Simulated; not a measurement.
# O4CaSiLi2, r2SCAN: a self-consistent calculation at fixed positions

Program: an electronic-structure code (development build), plane waves with its own PAW datasets. The cell is a known structure type with other elements put in, at an estimated volume. It was generated, and needn't be a real material.

## Input

Lengths are in Å, energies in eV and positions fractional. Keys for the starting density, mixing and convergence are left out.

```yaml
crystal:
  lattice:
    - [-2.556908, 2.556908, 3.280063]
    - [2.556908, -2.556908, 3.280063]
    - [2.556908, 2.556908, -3.280063]
  atoms:
    - { symbol: O, position: [0.348, 0.348, 0.398] }
    - { symbol: O, position: [0.652, 0.05, 0.0] }
    - { symbol: O, position: [0.95, 0.95, 0.602] }
    - { symbol: O, position: [0.05, 0.652, 0.0] }
    - { symbol: Ca, position: [0.5, 0.5, 0.0] }
    - { symbol: Si, position: [0.0, 0.0, 0.0] }
    - { symbol: Li, position: [0.75, 0.25, 0.5] }
    - { symbol: Li, position: [0.25, 0.75, 0.5] }
kpoints:
  mp_grid: { grid: [5, 5, 5], shift: [0.5, 0.5, 0.5] }
magnetization:
  spin_polarized: false
scf:
  occupations: { method: gaussian, width: 0.0159 }
  lower_state_search: "off"
hamiltonian:
  pseudopotentials: { kind: paw }
  xc: r2scan
basis:
  ecutwfc: 500
```

## Result

- Free energy: -5157.6145 eV per cell, -644.7018 eV per atom (its zero depends on the PAW datasets)
- Energy extrapolated to zero smearing: -5157.6145 eV per cell
- Valence electrons: 44
- k-points at the start of the run: 18
- Spin: not polarised

Electrons near each atom are the smooth valence density's integral over a sphere (radii in Å: O 0.95, Ca 1.40, Si 1.40, Li 1.40). The spheres may overlap, only waves up to 11 Å⁻¹ are summed, and the values aren't ionic charges.

| Atom | Electrons |
|---|---|
| O 1 | 5.80 |
| O 2 | 5.80 |
| O 3 | 5.80 |
| O 4 | 5.80 |
| Ca 5 | 8.49 |
| Si 6 | 5.61 |
| Li 7 | 3.74 |
| Li 8 | 3.74 |

Long-wave Fourier components of the smooth valence density, as its integral over the cell times exp(-iG·r), in electrons:

| h k l | d, Å | Re | Im |
|---|---|---|---|
| 0 1 0 | 4.033 | -1.27 | 0.00 |
| 0 1 -1 | 4.033 | -1.27 | 0.00 |
| 1 0 0 | 4.033 | -1.27 | 0.00 |
| 1 0 -1 | 4.033 | -1.27 | 0.00 |
| 0 0 1 | 3.616 | 5.72 | 0.00 |
| 1 -1 0 | 3.616 | 5.72 | 0.00 |
| 1 1 -1 | 3.280 | -2.57 | 0.00 |
| 1 -1 1 | 2.557 | -4.20 | 0.00 |
| 1 -1 -1 | 2.557 | -4.20 | 0.00 |
| 0 2 -1 | 2.429 | 7.95 | -13.4 |
| 1 1 0 | 2.429 | 7.95 | 13.4 |
| 1 1 -2 | 2.429 | 7.95 | 13.4 |
| 2 0 -1 | 2.429 | 7.95 | -13.4 |
| 0 1 1 | 2.159 | -5.89 | 6.23 |

This state isn't known to be the ground state.
